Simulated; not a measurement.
# CdCrF6, LDA: a self-consistent calculation at fixed positions

Program: an electronic-structure code (development build), plane waves with its own PAW datasets. The cell is strained, with displaced atoms. It was generated, and needn't be a real material.

## Input

Lengths are in Å, energies in eV and positions fractional. Keys for the starting density, mixing and convergence are left out.

```yaml
crystal:
  lattice:
    - [2.528968, 4.467312, -0.04052]
    - [-2.450173, 4.421819, 0.033414]
    - [-0.093751, -2.966789, 4.786189]
  atoms:
    - { symbol: Cd, position: [0.492724, 0.532691, 0.515012] }
    - { symbol: Cr, position: [0.99005, 0.009455, 0.993877] }
    - { symbol: F, position: [0.183217, 0.654118, 0.770444] }
    - { symbol: F, position: [0.923677, 0.247731, 0.791006] }
    - { symbol: F, position: [0.629295, 0.90645, 0.780648] }
    - { symbol: F, position: [0.757193, 0.356313, 0.21356] }
    - { symbol: F, position: [0.063121, 0.757442, 0.205801] }
    - { symbol: F, position: [0.375162, 0.072863, 0.208702] }
kpoints:
  mp_grid: { grid: [4, 4, 4], shift: [0.0, 0.0, 0.0] }
magnetization:
  spin_polarized: false
scf:
  occupations: { method: fermi_dirac, width: 0.019 }
  lower_state_search: "off"
hamiltonian:
  pseudopotentials: { kind: paw }
  xc: lda
basis:
  ecutwfc: 420
```

## Result

- Free energy: -16203.9389 eV per cell, -2025.4924 eV per atom (its zero depends on the PAW datasets)
- Energy extrapolated to zero smearing: -16203.9225 eV per cell
- Valence electrons: 76
- k-points at the start of the run: 36
- Spin: not polarised

Electrons near each atom are the smooth valence density's integral over a sphere (radii in Å: Cd 1.40, Cr 1.40, F 0.96). The spheres may overlap, only waves up to 11 Å⁻¹ are summed, and the values aren't ionic charges.

| Atom | Electrons |
|---|---|
| Cd 1 | 18.69 |
| Cr 2 | 15.15 |
| F 3 | 6.70 |
| F 4 | 6.68 |
| F 5 | 6.71 |
| F 6 | 6.68 |
| F 7 | 6.67 |
| F 8 | 6.64 |

Long-wave Fourier components of the smooth valence density, as its integral over the cell times exp(-iG·r), in electrons:

| h k l | d, Å | Re | Im |
|---|---|---|---|
| 0 0 1 | 4.782 | 3.37 | 2.19 |
| 1 1 -1 | 4.247 | -2.96 | 1.66 |
| 1 0 0 | 4.156 | 0.31 | 1.06 |
| 0 1 0 | 4.156 | -0.95 | 3.52 |
| 1 0 -1 | 3.780 | 28.7 | 0.80 |
| 1 1 0 | 3.776 | 26.8 | -1.63 |
| 0 1 -1 | 3.655 | 29.7 | -2.78 |
| 1 1 -2 | 2.793 | 19.4 | -0.67 |
| 0 1 1 | 2.791 | 18.6 | -4.48 |
| 1 0 1 | 2.739 | 20.6 | 2.38 |
| 2 1 -1 | 2.566 | 6.31 | -1.08 |
| 1 2 -1 | 2.526 | 7.25 | -4.36 |
| 1 -1 0 | 2.489 | 4.47 | 1.91 |
| 1 0 -2 | 2.429 | -5.02 | -4.09 |

This state isn't known to be the ground state.
